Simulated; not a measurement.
# LaO6Sr2Ru, r2SCAN: a self-consistent calculation at fixed positions

Program: an electronic-structure code (development build), plane waves with its own PAW datasets. The cell is a known structure type with other elements put in, at an estimated volume. It was generated, and needn't be a real material.

## Input

Lengths are in Å, energies in eV and positions fractional. Keys for the starting density, mixing and convergence are left out.

```yaml
crystal:
  lattice:
    - [2.949321, 2.999637, 4.212116]
    - [2.952449, -2.979073, 4.212116]
    - [5.95029, 0.0, 0.0]
  atoms:
    - { symbol: La, position: [0.5, 0.5, 0.0] }
    - { symbol: O, position: [0.207, 0.749, 0.296] }
    - { symbol: O, position: [0.793, 0.251, 0.704] }
    - { symbol: O, position: [0.803, 0.247, 0.236] }
    - { symbol: O, position: [0.197, 0.753, 0.764] }
    - { symbol: Sr, position: [0.752, 0.74, 0.258] }
    - { symbol: Sr, position: [0.248, 0.26, 0.742] }
    - { symbol: Ru, position: [0.0, 0.0, 0.5] }
    - { symbol: O, position: [0.262, 0.188, 0.278] }
    - { symbol: O, position: [0.738, 0.812, 0.722] }
kpoints:
  mp_grid: { grid: [4, 4, 4], shift: [0.5, 0.5, 0.5] }
magnetization:
  spin_polarized: false
scf:
  occupations: { method: fermi_dirac }
  lower_state_search: "off"
hamiltonian:
  pseudopotentials: { kind: paw }
  xc: r2scan
basis:
  ecutwfc: 500
```

## Result

- Free energy: -22686.2702 eV per cell, -2268.6270 eV per atom (its zero depends on the PAW datasets)
- Energy extrapolated to zero smearing: -22686.1525 eV per cell
- Valence electrons: 83
- k-points at the start of the run: 32
- Spin: not polarised

Electrons near each atom are the smooth valence density's integral over a sphere (radii in Å: La 1.40, O 0.95, Sr 1.40, Ru 1.40). The spheres may overlap, only waves up to 11 Å⁻¹ are summed, and the values aren't ionic charges.

| Atom | Electrons |
|---|---|
| La 1 | 8.51 |
| O 2 | 5.72 |
| O 3 | 5.72 |
| O 4 | 5.71 |
| O 5 | 5.71 |
| Sr 6 | 7.93 |
| Sr 7 | 7.93 |
| Ru 8 | 16.08 |
| O 9 | 5.72 |
| O 10 | 5.72 |

Long-wave Fourier components of the smooth valence density, as its integral over the cell times exp(-iG·r), in electrons:

| h k l | d, Å | Re | Im |
|---|---|---|---|
| 1 0 0 | 4.881 | 11.4 | 0.00 |
| 0 0 1 | 4.873 | -10.3 | 0.00 |
| 0 1 0 | 4.870 | 8.91 | 0.00 |
| 1 1 1 | 4.847 | -9.59 | 0.00 |
| 0 1 1 | 4.218 | -16.3 | 0.00 |
| 1 0 1 | 4.216 | -16.2 | 0.00 |
| 1 1 0 | 4.212 | 15.8 | 0.00 |
| 1 0 -1 | 2.989 | -14.1 | 0.00 |
| 1 -1 0 | 2.989 | 13.3 | 0.00 |
| 0 1 -1 | 2.983 | -14.4 | 0.00 |
| 2 1 1 | 2.976 | -14.5 | 0.00 |
| 1 1 2 | 2.975 | 13.9 | 0.00 |
| 1 2 1 | 2.972 | -14.4 | 0.00 |
| 1 -1 -1 | 2.550 | -1.69 | 0.00 |

This state isn't known to be the ground state.
